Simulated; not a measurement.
# Os2Ir4, PBE with spin-orbit coupling: a self-consistent calculation at fixed positions

Program: an electronic-structure code (development build), plane waves with its own PAW datasets. The cell is a known structure type with other elements put in, at an estimated volume. It was generated, and needn't be a real material.

## Input

Lengths are in Å, energies in eV and positions fractional. Keys for the starting density, mixing and convergence are left out.

```yaml
crystal:
  lattice:
    - [0.0, 3.471321, 3.471321]
    - [3.471321, 0.0, 3.471321]
    - [3.471321, 3.471321, 0.0]
  atoms:
    - { symbol: Os, position: [0.0, 0.0, 0.0], spin: 2, spin_axis: [0.70711, 0.70711, 0.0] }
    - { symbol: Os, position: [0.25, 0.25, 0.25], spin: 2, spin_axis: [0.70711, 0.70711, 0.0] }
    - { symbol: Ir, position: [0.625, 0.625, 0.625], spin: 1, spin_axis: [0.70711, 0.70711, 0.0] }
    - { symbol: Ir, position: [0.125, 0.625, 0.625], spin: 1, spin_axis: [0.70711, 0.70711, 0.0] }
    - { symbol: Ir, position: [0.625, 0.625, 0.125], spin: 1, spin_axis: [0.70711, 0.70711, 0.0] }
    - { symbol: Ir, position: [0.625, 0.125, 0.625], spin: 1, spin_axis: [0.70711, 0.70711, 0.0] }
kpoints:
  mp_grid: { grid: [5, 5, 5], shift: [0.0, 0.0, 0.0] }
magnetization:
  noncollinear: true
  spin_orbit: true
scf:
  occupations: { method: fermi_dirac }
hamiltonian:
  pseudopotentials: { kind: paw_fr }
  xc: pbe
basis:
  ecutwfc: 420
```

## Result

- Free energy: -70690.6139 eV per cell, -11781.7690 eV per atom (its zero depends on the PAW datasets)
- Energy extrapolated to zero smearing: -70690.5000 eV per cell
- Valence electrons: 100
- k-points at the start of the run: 27
- Spin: spinor wavefunctions, with every site's spin moment under 0.01 μB

Electrons near each atom are the smooth valence density's integral over a sphere (radii in Å: Os 1.40, Ir 1.40). The spheres may overlap, only waves up to 11 Å⁻¹ are summed, and the values aren't ionic charges.

| Atom | Electrons |
|---|---|
| Os 1 | 14.71 |
| Os 2 | 14.71 |
| Ir 3 | 16.79 |
| Ir 4 | 16.79 |
| Ir 5 | 16.79 |
| Ir 6 | 16.79 |

Long-wave Fourier components of the smooth valence density, as its integral over the cell times exp(-iG·r), in electrons:

| h k l | d, Å | Re | Im |
|---|---|---|---|
| 0 0 1 | 4.008 | -6.09 | 6.09 |
| 0 1 0 | 4.008 | -6.09 | 6.09 |
| 1 0 0 | 4.008 | -6.09 | 6.09 |
| 1 1 1 | 4.008 | -6.09 | -6.09 |
| 0 1 -1 | 2.455 | 14.1 | 0.00 |
| 1 0 -1 | 2.455 | 14.1 | 0.00 |
| 1 1 2 | 2.455 | 14.1 | 0.00 |
| 1 2 1 | 2.455 | 14.1 | 0.00 |
| 1 -1 0 | 2.455 | 14.1 | 0.00 |
| 2 1 1 | 2.455 | 14.1 | 0.00 |
| 0 1 2 | 2.093 | 14.2 | 14.2 |
| 0 2 1 | 2.093 | 14.2 | 14.2 |
| 1 0 2 | 2.093 | 14.2 | 14.2 |
| 1 1 -1 | 2.093 | 14.2 | -14.2 |

This state isn't known to be the ground state.
